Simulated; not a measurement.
# NCu2OsO6, r2SCAN +U: a self-consistent calculation at fixed positions

Program: an electronic-structure code (development build), plane waves with its own PAW datasets. The cell is a known structure type with other elements put in, at an estimated volume. It was generated, and needn't be a real material.

## Input

Lengths are in Å, energies in eV and positions fractional. Keys for the starting density, mixing and convergence are left out.

```yaml
crystal:
  lattice:
    - [0.0, 3.516774, 3.516774]
    - [3.516774, 0.0, 3.516774]
    - [3.516774, 3.516774, 0.0]
  atoms:
    - { symbol: "N", position: [0.5, 0.5, 0.5] }
    - { symbol: Cu, position: [0.25, 0.25, 0.25] }
    - { symbol: Cu, position: [0.75, 0.75, 0.75] }
    - { symbol: Os, position: [0.0, 0.0, 0.0] }
    - { symbol: O, position: [0.767, 0.233, 0.233] }
    - { symbol: O, position: [0.233, 0.767, 0.233] }
    - { symbol: O, position: [0.233, 0.767, 0.767] }
    - { symbol: O, position: [0.767, 0.233, 0.767] }
    - { symbol: O, position: [0.233, 0.233, 0.767] }
    - { symbol: O, position: [0.767, 0.767, 0.233] }
kpoints:
  mp_grid: { grid: [5, 5, 5], shift: [0.0, 0.0, 0.0] }
magnetization:
  spin_polarized: false
scf:
  occupations: { method: fermi_dirac }
  lower_state_search: "off"
hamiltonian:
  pseudopotentials: { kind: paw }
  xc: r2scan
  hubbard:
    projectors: all-electron-ortho-atomic
    sites:
      - { species: Cu, l: d, u_eff: 2.49 }
      - { species: Os, l: d, u_eff: 3.57 }
basis:
  ecutwfc: 500
```

## Result

- Free energy: -28423.1411 eV per cell, -2842.3141 eV per atom (its zero depends on the PAW datasets)
- Energy extrapolated to zero smearing: -28423.0665 eV per cell
- Valence electrons: 95
- k-points at the start of the run: 10
- Spin: not polarised

Electrons near each atom are the smooth valence density's integral over a sphere (radii in Å: N 1.02, Cu 1.40, Os 1.40, O 0.95). The spheres may overlap, only waves up to 11 Å⁻¹ are summed, and the values aren't ionic charges.

| Atom | Electrons |
|---|---|
| N 1 | 4.24 |
| Cu 2 | 18.04 |
| Cu 3 | 18.04 |
| Os 4 | 20.37 |
| O 5 | 6.03 |
| O 6 | 6.03 |
| O 7 | 6.03 |
| O 8 | 6.03 |
| O 9 | 6.03 |
| O 10 | 6.03 |

Eigenvalues of the Hubbard occupation matrices (for one spin):

- Cu 2 3d: 0.99 0.99 0.99 0.99 0.99
- Cu 3 3d: 0.99 0.99 0.99 0.99 0.99
- Os 4 5d: 0.51 0.51 0.57 0.57 0.57

Long-wave Fourier components of the smooth valence density, as its integral over the cell times exp(-iG·r), in electrons:

| h k l | d, Å | Re | Im |
|---|---|---|---|
| 0 1 0 | 4.061 | 10.7 | 0.00 |
| 1 0 0 | 4.061 | 10.7 | 0.00 |
| 0 0 1 | 4.061 | 10.7 | 0.00 |
| 1 1 1 | 4.061 | 10.7 | 0.00 |
| 0 1 1 | 3.517 | -7.64 | 0.00 |
| 1 0 1 | 3.517 | -7.64 | 0.00 |
| 1 1 0 | 3.517 | -7.64 | 0.00 |
| 1 -1 0 | 2.487 | 28.9 | 0.00 |
| 0 1 -1 | 2.487 | 28.9 | 0.00 |
| 1 0 -1 | 2.487 | 28.9 | 0.00 |
| 1 1 2 | 2.487 | 28.9 | 0.00 |
| 1 2 1 | 2.487 | 28.9 | 0.00 |
| 2 1 1 | 2.487 | 28.9 | 0.00 |
| 1 -1 1 | 2.121 | 2.90 | 0.00 |

This state isn't known to be the ground state.
